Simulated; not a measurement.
# Cl8Tl2PdHg2, PBE: a self-consistent calculation at fixed positions

Program: an electronic-structure code (development build), plane waves with its own PAW datasets. The cell is disordered. It was generated, and needn't be a real material.

## Input

Lengths are in Å, energies in eV and positions fractional. Keys for the starting density, mixing and convergence are left out.

```yaml
crystal:
  lattice:
    - [7.753291, 1.305712, 0.302618]
    - [0.444534, 7.3777, -0.356665]
    - [-0.710728, 1.736176, 6.838605]
  atoms:
    - { symbol: Cl, position: [0.130784, 0.953383, 0.596931] }
    - { symbol: Cl, position: [0.294407, 0.552014, 0.778895] }
    - { symbol: Tl, position: [0.79545, 0.991583, 0.860306] }
    - { symbol: Tl, position: [0.020501, 0.288184, 0.215736] }
    - { symbol: Pd, position: [0.913691, 0.7593, 0.340826] }
    - { symbol: Cl, position: [0.253651, 0.00736, 0.968911] }
    - { symbol: Cl, position: [0.644317, 0.472724, 0.361246] }
    - { symbol: Hg, position: [0.537371, 0.8068, 0.582704] }
    - { symbol: Hg, position: [0.974105, 0.37821, 0.714461] }
    - { symbol: Cl, position: [0.515494, 0.110171, 0.200165] }
    - { symbol: Cl, position: [0.336618, 0.263015, 0.534969] }
    - { symbol: Cl, position: [0.286998, 0.569776, 0.187277] }
    - { symbol: Cl, position: [0.646758, 0.412895, 0.965006] }
kpoints:
  mp_grid: { grid: [3, 3, 3], shift: [0.0, 0.0, 0.5] }
magnetization:
  spin_polarized: false
scf:
  occupations: { method: fermi_dirac }
  lower_state_search: "off"
hamiltonian:
  pseudopotentials: { kind: paw }
  xc: pbe
basis:
  ecutwfc: 420
```

## Result

- Free energy: -66122.4075 eV per cell, -5086.3390 eV per atom (its zero depends on the PAW datasets)
- Energy extrapolated to zero smearing: -66122.1435 eV per cell
- Valence electrons: 140
- k-points at the start of the run: 14
- Spin: not polarised

Electrons near each atom are the smooth valence density's integral over a sphere (radii in Å: Cl 1.28, Tl 1.40, Pd 1.40, Hg 1.40). The spheres may overlap, only waves up to 11 Å⁻¹ are summed, and the values aren't ionic charges.

| Atom | Electrons |
|---|---|
| Cl 1 | 6.04 |
| Cl 2 | 5.96 |
| Tl 3 | 11.07 |
| Tl 4 | 11.10 |
| Pd 5 | 16.76 |
| Cl 6 | 6.00 |
| Cl 7 | 6.01 |
| Hg 8 | 18.30 |
| Hg 9 | 18.33 |
| Cl 10 | 5.99 |
| Cl 11 | 5.98 |
| Cl 12 | 5.96 |
| Cl 13 | 6.02 |

Long-wave Fourier components of the smooth valence density, as its integral over the cell times exp(-iG·r), in electrons:

| h k l | d, Å | Re | Im |
|---|---|---|---|
| 1 0 0 | 7.654 | 12.7 | 7.34 |
| 0 1 0 | 7.066 | -3.76 | 2.14 |
| 0 0 1 | 6.944 | -16.6 | 7.54 |
| 1 1 0 | 5.918 | -16.3 | -11.9 |
| 0 1 1 | 5.542 | 5.66 | -16.5 |
| 1 0 -1 | 5.322 | 2.36 | 1.00 |
| 1 0 1 | 4.981 | 4.25 | -3.52 |
| 1 1 1 | 4.790 | 34.6 | 9.58 |
| 1 -1 0 | 4.680 | -0.31 | 16.6 |
| 0 1 -1 | 4.519 | -2.04 | -21.1 |
| 1 1 -1 | 4.264 | 0.14 | 8.88 |
| 1 -1 -1 | 4.238 | 18.1 | 10.9 |
| 2 0 0 | 3.827 | 21.5 | 6.70 |
| 2 1 0 | 3.747 | -10.4 | -3.21 |

This state isn't known to be the ground state.
